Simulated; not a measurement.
# O8Mo2Cu2, PBEsol: a self-consistent calculation at fixed positions

Program: an electronic-structure code (development build), plane waves with its own PAW datasets. The cell is a slab in vacuum. It was generated, and needn't be a real material.

## Input

Lengths are in Å, energies in eV and positions fractional. Keys for the starting density, mixing and convergence are left out.

```yaml
crystal:
  lattice:
    - [7.747868, 0.0, 0.0]
    - [-0.753584, -4.771083, 0.0]
    - [0.0, 0.0, 15.729523]
  atoms:
    - { symbol: O, position: [0.329026, 0.794228, 0.035768] }
    - { symbol: O, position: [0.405388, 0.19782, 0.132912] }
    - { symbol: Mo, position: [0.116812, 0.005982, 0.101888] }
    - { symbol: Mo, position: [0.558565, 0.967757, 0.076964] }
    - { symbol: O, position: [0.059776, 0.27196, 0.19869] }
    - { symbol: O, position: [0.187825, 0.807293, 0.218511] }
    - { symbol: Cu, position: [0.437093, 0.518524, 0.232304] }
    - { symbol: Cu, position: [0.856182, 0.554112, 0.172963] }
    - { symbol: O, position: [0.143963, 0.242924, 0.005112] }
    - { symbol: O, position: [0.574303, 0.765661, 0.163544] }
    - { symbol: O, position: [0.920557, 0.722089, 0.075924] }
    - { symbol: O, position: [0.768925, 0.307314, 0.071929] }
kpoints:
  mp_grid: { grid: [3, 4, 1], shift: [0.0, 0.0, 0.0] }
magnetization:
  spin_polarized: false
scf:
  occupations: { method: cold, width: 0.065 }
  lower_state_search: "off"
hamiltonian:
  pseudopotentials: { kind: paw }
  xc: pbesol
basis:
  ecutwfc: 420
```

## Result

- Free energy: -27443.4047 eV per cell, -2286.9504 eV per atom (its zero depends on the PAW datasets)
- Energy extrapolated to zero smearing: -27443.4013 eV per cell
- Valence electrons: 114
- k-points at the start of the run: 7
- Spin: not polarised

Electrons near each atom are the smooth valence density's integral over a sphere (radii in Å: O 0.95, Mo 1.40, Cu 1.40). The spheres may overlap, only waves up to 11 Å⁻¹ are summed, and the values aren't ionic charges.

| Atom | Electrons |
|---|---|
| O 1 | 5.50 |
| O 2 | 5.55 |
| Mo 3 | 12.72 |
| Mo 4 | 13.33 |
| O 5 | 5.37 |
| O 6 | 5.32 |
| Cu 7 | 18.33 |
| Cu 8 | 18.66 |
| O 9 | 5.43 |
| O 10 | 5.81 |
| O 11 | 5.62 |
| O 12 | 5.45 |

Long-wave Fourier components of the smooth valence density, as its integral over the cell times exp(-iG·r), in electrons:

| h k l | d, Å | Re | Im |
|---|---|---|---|
| 0 0 1 | 15.729 | 66.3 | -77.4 |
| 0 0 2 | 7.865 | -12.5 | -69.8 |
| 1 0 0 | 7.653 | -3.28 | -6.16 |
| 1 0 1 | 6.882 | 0.64 | 3.56 |
| 1 0 -1 | 6.882 | 5.09 | -6.37 |
| 1 0 2 | 5.485 | 12.9 | -2.27 |
| 1 0 -2 | 5.485 | 1.03 | 3.60 |
| 0 0 3 | 5.243 | -30.9 | -13.7 |
| 0 1 0 | 4.771 | -9.43 | 9.11 |
| 0 1 1 | 4.566 | 17.8 | 20.0 |
| 0 1 -1 | 4.566 | -0.94 | -14.7 |
| 1 -1 0 | 4.366 | 4.54 | -9.17 |
| 1 0 3 | 4.325 | 6.35 | -17.3 |
| 1 0 -3 | 4.325 | -13.1 | -2.72 |

This state isn't known to be the ground state.
